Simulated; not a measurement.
# Cu4Si4Sr2, PBE: a self-consistent calculation at fixed positions

Program: an electronic-structure code (development build), plane waves with its own PAW datasets. The cell is a slab in vacuum. It was generated, and needn't be a real material.

## Input

Lengths are in Å, energies in eV and positions fractional. Keys for the starting density, mixing and convergence are left out.

```yaml
crystal:
  lattice:
    - [8.625858, 0.0, 0.0]
    - [1.096652, 4.129655, 0.0]
    - [0.0, 0.0, 13.20793]
  atoms:
    - { symbol: Cu, position: [0.199604, 0.895168, 0.151755] }
    - { symbol: Cu, position: [0.789169, 0.095498, 0.351857] }
    - { symbol: Cu, position: [0.396771, 0.279494, 0.050641] }
    - { symbol: Cu, position: [0.001044, 0.485146, 0.246416] }
    - { symbol: Si, position: [0.08849, 0.44587, 0.073526] }
    - { symbol: Si, position: [0.684395, 0.65337, 0.275609] }
    - { symbol: Si, position: [0.499056, 0.740407, 0.132501] }
    - { symbol: Si, position: [0.086761, 0.943788, 0.33706] }
    - { symbol: Sr, position: [0.796518, 0.108501, 0.104212] }
    - { symbol: Sr, position: [0.39714, 0.310663, 0.303626] }
kpoints:
  mp_grid: { grid: [2, 4, 1], shift: [0.5, 0.0, 0.0] }
magnetization:
  spin_polarized: false
scf:
  occupations: { method: fermi_dirac, width: 0.0606 }
  lower_state_search: "off"
hamiltonian:
  pseudopotentials: { kind: paw }
  xc: pbe
basis:
  ecutwfc: 420
```

## Result

- Free energy: -36130.8635 eV per cell, -3613.0863 eV per atom (its zero depends on the PAW datasets)
- Energy extrapolated to zero smearing: -36130.8253 eV per cell
- Valence electrons: 112
- k-points at the start of the run: 4
- Spin: not polarised

Electrons near each atom are the smooth valence density's integral over a sphere (radii in Å: Cu 1.40, Si 1.40, Sr 1.40). The spheres may overlap, only waves up to 11 Å⁻¹ are summed, and the values aren't ionic charges.

| Atom | Electrons |
|---|---|
| Cu 1 | 18.45 |
| Cu 2 | 18.36 |
| Cu 3 | 18.29 |
| Cu 4 | 18.49 |
| Si 5 | 3.13 |
| Si 6 | 3.25 |
| Si 7 | 3.28 |
| Si 8 | 3.08 |
| Sr 9 | 8.03 |
| Sr 10 | 8.02 |

Long-wave Fourier components of the smooth valence density, as its integral over the cell times exp(-iG·r), in electrons:

| h k l | d, Å | Re | Im |
|---|---|---|---|
| 0 0 1 | 13.208 | 25.6 | -80.9 |
| 1 0 0 | 8.337 | 10.5 | -8.19 |
| 1 0 1 | 7.050 | -12.1 | -40.6 |
| 1 0 -1 | 7.050 | -6.97 | -7.26 |
| 0 0 2 | 6.604 | -21.7 | -15.9 |
| 1 0 2 | 5.177 | -53.2 | -1.72 |
| 1 0 -2 | 5.177 | 4.34 | -8.22 |
| 0 0 3 | 4.403 | 13.0 | -11.5 |
| 2 0 0 | 4.168 | -7.70 | 17.7 |
| 1 1 0 | 4.148 | 4.73 | 20.5 |
| 0 1 0 | 4.130 | 8.26 | -22.6 |
| 2 0 1 | 3.975 | 9.74 | 9.80 |
| 2 0 -1 | 3.975 | -3.99 | 0.24 |
| 1 1 1 | 3.958 | 4.13 | -1.34 |

This state isn't known to be the ground state.
